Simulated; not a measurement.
# Ce4Pd12Sn6, a composed functional: a self-consistent calculation at fixed positions

Program: an electronic-structure code (development build), plane waves with its own PAW datasets. The cell is a slab in vacuum. It was generated, and needn't be a real material.

## Input

Lengths are in Å, energies in eV and positions fractional. Keys for the starting density, mixing and convergence are left out.

```yaml
crystal:
  lattice:
    - [4.194544, 0.0, 0.0]
    - [0.029552, 7.790009, 0.0]
    - [0.0, 0.0, 22.073686]
  atoms:
    - { symbol: Ce, position: [0.031128, 0.02382, 0.171048] }
    - { symbol: Ce, position: [0.068519, 0.565756, 0.477831] }
    - { symbol: Ce, position: [0.98358, 0.570306, 0.084035] }
    - { symbol: Ce, position: [0.931885, 0.07378, 0.383103] }
    - { symbol: Pd, position: [0.488171, 0.240653, 0.27944] }
    - { symbol: Pd, position: [0.512825, 0.763407, 0.574676] }
    - { symbol: Pd, position: [0.516425, 0.204304, 0.066146] }
    - { symbol: Pd, position: [0.470313, 0.695652, 0.365406] }
    - { symbol: Pd, position: [0.494899, 0.719741, 0.186082] }
    - { symbol: Pd, position: [0.522372, 0.226435, 0.495794] }
    - { symbol: Sn, position: [0.484994, 0.911699, 0.282213] }
    - { symbol: Sn, position: [0.539846, 0.435016, 0.575427] }
    - { symbol: Sn, position: [0.523134, 0.350831, 0.153278] }
    - { symbol: Sn, position: [0.503205, 0.819449, 0.469361] }
    - { symbol: Sn, position: [0.489491, 0.842452, 0.085277] }
    - { symbol: Sn, position: [0.454016, 0.325136, 0.390212] }
    - { symbol: Pd, position: [0.014086, 0.730098, 0.283377] }
    - { symbol: Pd, position: [0.026261, 0.280068, 0.592538] }
    - { symbol: Pd, position: [0.00189, 0.458455, 0.215476] }
    - { symbol: Pd, position: [0.01453, 0.95749, 0.537137] }
    - { symbol: Pd, position: [0.99478, 0.944799, 0.032437] }
    - { symbol: Pd, position: [0.978459, 0.421191, 0.334491] }
kpoints:
  mp_grid: { grid: [4, 3, 1], shift: [0.0, 0.0, 0.0] }
magnetization:
  spin_polarized: false
scf:
  occupations: { method: cold, width: 0.0271 }
  lower_state_search: "off"
hamiltonian:
  pseudopotentials: { kind: paw }
  xc:
    exchange: { pbe: { weight: 1.0, kappa: 0.625, mu: 0.1383 } }
    correlation: pbesol
basis:
  ecutwfc: 420
```

## Result

- Free energy: -144764.6257 eV per cell, -6580.2103 eV per atom (its zero depends on the PAW datasets)
- Energy extrapolated to zero smearing: -144764.6259 eV per cell
- Valence electrons: 348
- k-points at the start of the run: 7
- Spin: not polarised

Electrons near each atom are the smooth valence density's integral over a sphere (radii in Å: Ce 1.40, Pd 1.40, Sn 1.40). The spheres may overlap, only waves up to 11 Å⁻¹ are summed, and the values aren't ionic charges.

| Atom | Electrons |
|---|---|
| Ce 1 | 9.29 |
| Ce 2 | 9.42 |
| Ce 3 | 9.37 |
| Ce 4 | 9.39 |
| Pd 5 | 17.36 |
| Pd 6 | 17.39 |
| Pd 7 | 17.41 |
| Pd 8 | 17.42 |
| Pd 9 | 17.43 |
| Pd 10 | 17.41 |
| Sn 11 | 12.71 |
| Sn 12 | 12.70 |
| Sn 13 | 12.74 |
| Sn 14 | 12.71 |
| Sn 15 | 12.75 |
| Sn 16 | 12.81 |
| Pd 17 | 17.49 |
| Pd 18 | 17.35 |
| Pd 19 | 17.37 |
| Pd 20 | 17.20 |
| Pd 21 | 17.31 |
| Pd 22 | 17.49 |

Long-wave Fourier components of the smooth valence density, as its integral over the cell times exp(-iG·r), in electrons:

| h k l | d, Å | Re | Im |
|---|---|---|---|
| 0 0 1 | 22.074 | -73.5 | -150 |
| 0 0 2 | 11.037 | 30.5 | -47.2 |
| 0 1 0 | 7.790 | -4.54 | 2.18 |
| 0 0 3 | 7.358 | -12.3 | 21.7 |
| 0 1 1 | 7.346 | 27.6 | 21.4 |
| 0 1 -1 | 7.346 | 8.45 | -7.78 |
| 0 1 2 | 6.364 | 32.6 | -13.7 |
| 0 1 -2 | 6.364 | 37.1 | 2.41 |
| 0 0 4 | 5.518 | 4.48 | -78.6 |
| 0 1 3 | 5.349 | -0.43 | -19.6 |
| 0 1 -3 | 5.349 | 5.53 | 10.2 |
| 0 1 4 | 4.503 | 27.5 | -8.36 |
| 0 1 -4 | 4.503 | 32.8 | 31.6 |
| 0 0 5 | 4.415 | -0.90 | 12.7 |

This state isn't known to be the ground state.
